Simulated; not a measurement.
# Cl2B2N2H10, PBE: a self-consistent calculation at fixed positions

Program: an electronic-structure code (development build), plane waves with its own PAW datasets. The cell is disordered. It was generated, and needn't be a real material.

## Input

Lengths are in Å, energies in eV and positions fractional. Keys for the starting density, mixing and convergence are left out.

```yaml
crystal:
  lattice:
    - [5.834566, 0.143641, 1.382403]
    - [0.870615, 5.356513, -0.577554]
    - [0.609472, 0.050662, 5.684485]
  atoms:
    - { symbol: Cl, position: [0.339591, 0.315808, 0.808142] }
    - { symbol: Cl, position: [0.022112, 0.718614, 0.661469] }
    - { symbol: B, position: [0.762296, 0.179927, 0.277862] }
    - { symbol: B, position: [0.444865, 0.804379, 0.890775] }
    - { symbol: "N", position: [0.445924, 0.553834, 0.258455] }
    - { symbol: "N", position: [0.954213, 0.607594, 0.21274] }
    - { symbol: H, position: [0.783295, 0.106992, 0.647021] }
    - { symbol: H, position: [0.616177, 0.546451, 0.52884] }
    - { symbol: H, position: [0.596586, 0.838533, 0.421862] }
    - { symbol: H, position: [0.997134, 0.155724, 0.783138] }
    - { symbol: H, position: [0.630191, 0.10936, 0.965041] }
    - { symbol: H, position: [0.296441, 0.997262, 0.521472] }
    - { symbol: H, position: [0.716331, 0.400344, 0.829427] }
    - { symbol: H, position: [0.377857, 0.101442, 0.22805] }
    - { symbol: H, position: [0.997316, 0.324226, 0.465419] }
    - { symbol: H, position: [0.721078, 0.832461, 0.072176] }
kpoints:
  mp_grid: { grid: [3, 4, 4], shift: [0.5, 0.5, 0.0] }
magnetization:
  spin_polarized: false
scf:
  occupations: { method: fermi_dirac }
  lower_state_search: "off"
hamiltonian:
  pseudopotentials: { kind: paw }
  xc: pbe
basis:
  ecutwfc: 420
```

## Result

- Free energy: -3363.9720 eV per cell, -210.2482 eV per atom (its zero depends on the PAW datasets)
- Energy extrapolated to zero smearing: -3363.8412 eV per cell
- Valence electrons: 40
- k-points at the start of the run: 24
- Spin: not polarised

Electrons near each atom are the smooth valence density's integral over a sphere (radii in Å: Cl 1.28, B 1.15, N 1.02, H 0.66). The spheres may overlap, only waves up to 11 Å⁻¹ are summed, and the values aren't ionic charges.

| Atom | Electrons |
|---|---|
| Cl 1 | 6.00 |
| Cl 2 | 5.98 |
| B 3 | 1.86 |
| B 4 | 1.85 |
| N 5 | 4.10 |
| N 6 | 4.08 |
| H 7 | 0.42 |
| H 8 | 0.41 |
| H 9 | 0.41 |
| H 10 | 0.41 |
| H 11 | 0.44 |
| H 12 | 0.42 |
| H 13 | 0.41 |
| H 14 | 0.43 |
| H 15 | 0.40 |
| H 16 | 0.42 |

Long-wave Fourier components of the smooth valence density, as its integral over the cell times exp(-iG·r), in electrons:

| h k l | d, Å | Re | Im |
|---|---|---|---|
| 1 0 0 | 5.550 | -0.44 | -1.71 |
| 0 1 0 | 5.339 | -7.01 | 2.88 |
| 0 0 1 | 5.337 | -0.31 | 1.42 |
| 1 0 1 | 4.773 | 1.30 | 0.99 |
| 1 1 0 | 4.281 | -1.85 | 7.43 |
| 0 1 -1 | 4.071 | -2.67 | -5.45 |
| 1 1 1 | 3.631 | -5.85 | -1.39 |
| 0 1 1 | 3.534 | 2.47 | 1.24 |
| 1 -1 0 | 3.524 | 1.00 | -2.78 |
| 1 -1 1 | 3.490 | 3.74 | 3.65 |
| 1 0 -1 | 3.311 | -6.77 | -1.92 |
| 1 1 -1 | 3.109 | 1.41 | 1.75 |
| 2 0 1 | 2.916 | 0.17 | -0.41 |
| 1 0 2 | 2.822 | 0.93 | -4.22 |

This state isn't known to be the ground state.
